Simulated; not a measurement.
# B2Nd2P4K4, a composed functional: a self-consistent calculation at fixed positions

Program: an electronic-structure code (development build), plane waves with its own PAW datasets. The cell is a known structure type with other elements put in, then strained and with its atoms displaced. It was generated, and needn't be a real material.

## Input

Lengths are in Å, energies in eV and positions fractional. Keys for the starting density, mixing and convergence are left out.

```yaml
crystal:
  lattice:
    - [0.057052, 5.085732, 0.004936]
    - [6.309397, -2.471245, 0.006302]
    - [-0.050307, 2.531906, -10.486817]
  atoms:
    - { symbol: B, position: [0.487126, 0.002221, 0.000137] }
    - { symbol: Nd, position: [0.2681, 0.457142, 0.860545] }
    - { symbol: Nd, position: [0.715731, 0.542287, 0.125386] }
    - { symbol: P, position: [0.473921, 0.309686, 0.364539] }
    - { symbol: P, position: [0.514047, 0.697795, 0.620269] }
    - { symbol: K, position: [0.982677, 0.851955, 0.823721] }
    - { symbol: K, position: [0.959524, 0.143665, 0.176433] }
    - { symbol: B, position: [0.478762, 0.49761, 0.516201] }
    - { symbol: P, position: [0.335464, 0.76292, 0.0861] }
    - { symbol: P, position: [0.666655, 0.245307, 0.913565] }
    - { symbol: K, position: [0.181927, 0.763132, 0.405149] }
    - { symbol: K, position: [0.833368, 0.250581, 0.606462] }
kpoints:
  mp_grid: { grid: [4, 3, 2], shift: [0.0, 0.0, 0.0] }
magnetization:
  spin_polarized: false
scf:
  occupations: { method: gaussian, width: 0.0298 }
  lower_state_search: "off"
hamiltonian:
  pseudopotentials: { kind: paw }
  xc:
    exchange: { pbe: { weight: 1.0, kappa: 0.89, mu: 0.1196 } }
    correlation: pbe
basis:
  ecutwfc: 420
```

## Result

- Free energy: -23738.8467 eV per cell, -1978.2372 eV per atom (its zero depends on the PAW datasets)
- Energy extrapolated to zero smearing: -23738.8240 eV per cell
- Valence electrons: 90
- k-points at the start of the run: 14
- Spin: not polarised

Electrons near each atom are the smooth valence density's integral over a sphere (radii in Å: B 1.15, Nd 1.40, P 1.39, K 1.40). The spheres may overlap, only waves up to 11 Å⁻¹ are summed, and the values aren't ionic charges.

| Atom | Electrons |
|---|---|
| B 1 | 3.04 |
| Nd 2 | 11.58 |
| Nd 3 | 11.58 |
| P 4 | 4.45 |
| P 5 | 4.83 |
| K 6 | 7.86 |
| K 7 | 7.86 |
| B 8 | 2.99 |
| P 9 | 4.78 |
| P 10 | 4.79 |
| K 11 | 7.83 |
| K 12 | 7.84 |

Long-wave Fourier components of the smooth valence density, as its integral over the cell times exp(-iG·r), in electrons:

| h k l | d, Å | Re | Im |
|---|---|---|---|
| 0 0 1 | 10.489 | 13.0 | 1.23 |
| 0 1 0 | 6.337 | -14.7 | -0.04 |
| 0 1 -1 | 5.445 | -4.76 | 0.90 |
| 0 1 1 | 5.402 | -2.46 | -1.54 |
| 0 0 2 | 5.245 | 1.77 | -0.90 |
| 1 0 0 | 4.644 | 1.67 | 1.24 |
| 1 0 1 | 4.633 | 4.79 | 3.72 |
| 1 -1 1 | 4.572 | -3.17 | 0.31 |
| 1 -1 0 | 4.569 | 0.64 | 1.80 |
| 0 1 -2 | 4.058 | 1.70 | 1.09 |
| 0 1 2 | 4.023 | -7.04 | 2.39 |
| 1 0 -1 | 3.942 | -3.36 | 1.02 |
| 1 0 2 | 3.923 | 14.0 | -0.07 |
| 1 -1 2 | 3.894 | -4.59 | -1.35 |

This state isn't known to be the ground state.
